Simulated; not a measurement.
# K2Tm2S4, revPBE: a self-consistent calculation at fixed positions

Program: an electronic-structure code (development build), plane waves with its own PAW datasets. The cell is a crystal's, with a point defect. It was generated, and needn't be a real material.

## Input

Lengths are in Å, energies in eV and positions fractional. Keys for the starting density, mixing and convergence are left out.

```yaml
crystal:
  lattice:
    - [5.755805, 3.323145, -0.000941]
    - [-1.918516, 3.322997, -0.000164]
    - [1.91789, 1.106958, 7.026383]
  atoms:
    - { symbol: K, position: [0.9936, 0.995983, 0.996428] }
    - { symbol: Tm, position: [0.49754, 0.496518, 0.99776] }
    - { symbol: Tm, position: [0.000681, 0.496767, 0.50073] }
    - { symbol: K, position: [0.498054, 0.009633, 0.500509] }
    - { symbol: S, position: [0.270465, 0.50383, 0.702514] }
    - { symbol: S, position: [0.76868, 0.988984, 0.689368] }
    - { symbol: S, position: [0.22872, 0.993202, 0.304033] }
    - { symbol: S, position: [0.72988, 0.512902, 0.299516] }
kpoints:
  mp_grid: { grid: [3, 5, 3], shift: [0.0, 0.0, 0.0] }
magnetization:
  spin_polarized: false
scf:
  occupations: { method: fermi_dirac }
  lower_state_search: "off"
hamiltonian:
  pseudopotentials: { kind: paw }
  xc: revpbe
total_charge: -2
basis:
  ecutwfc: 420
```

## Result

- Free energy: -32529.9099 eV per cell, -4066.2387 eV per atom (its zero depends on the PAW datasets)
- Energy extrapolated to zero smearing: -32529.5533 eV per cell
- Valence electrons: 90
- k-points at the start of the run: 23
- Spin: not polarised

Electrons near each atom are the smooth valence density's integral over a sphere (radii in Å: K 1.40, Tm 1.40, S 1.32). The spheres may overlap, only waves up to 11 Å⁻¹ are summed, and the values aren't ionic charges.

| Atom | Electrons |
|---|---|
| K 1 | 7.98 |
| Tm 2 | 20.92 |
| Tm 3 | 21.23 |
| K 4 | 8.36 |
| S 5 | 5.55 |
| S 6 | 5.58 |
| S 7 | 5.57 |
| S 8 | 5.54 |

Long-wave Fourier components of the smooth valence density, as its integral over the cell times exp(-iG·r), in electrons:

| h k l | d, Å | Re | Im |
|---|---|---|---|
| 0 0 1 | 7.027 | -7.09 | 0.53 |
| 1 0 0 | 6.339 | -0.04 | -0.18 |
| 1 0 1 | 5.621 | -25.2 | -0.24 |
| 1 0 -1 | 4.130 | -24.3 | 0.05 |
| 0 1 0 | 3.837 | -23.4 | -0.14 |
| 1 0 2 | 3.560 | 0.54 | -0.30 |
| 0 0 2 | 3.513 | 34.8 | 0.41 |
| 0 1 -1 | 3.368 | -0.45 | 0.47 |
| 0 1 1 | 3.368 | -0.25 | -0.02 |
| 1 1 0 | 3.283 | 1.29 | 0.99 |
| 1 -1 0 | 3.283 | 1.85 | -0.01 |
| 2 0 1 | 3.282 | 0.98 | 1.43 |
| 2 0 0 | 3.170 | 31.8 | 0.85 |
| 1 -1 1 | 3.169 | 31.6 | 0.12 |

This state isn't known to be the ground state.
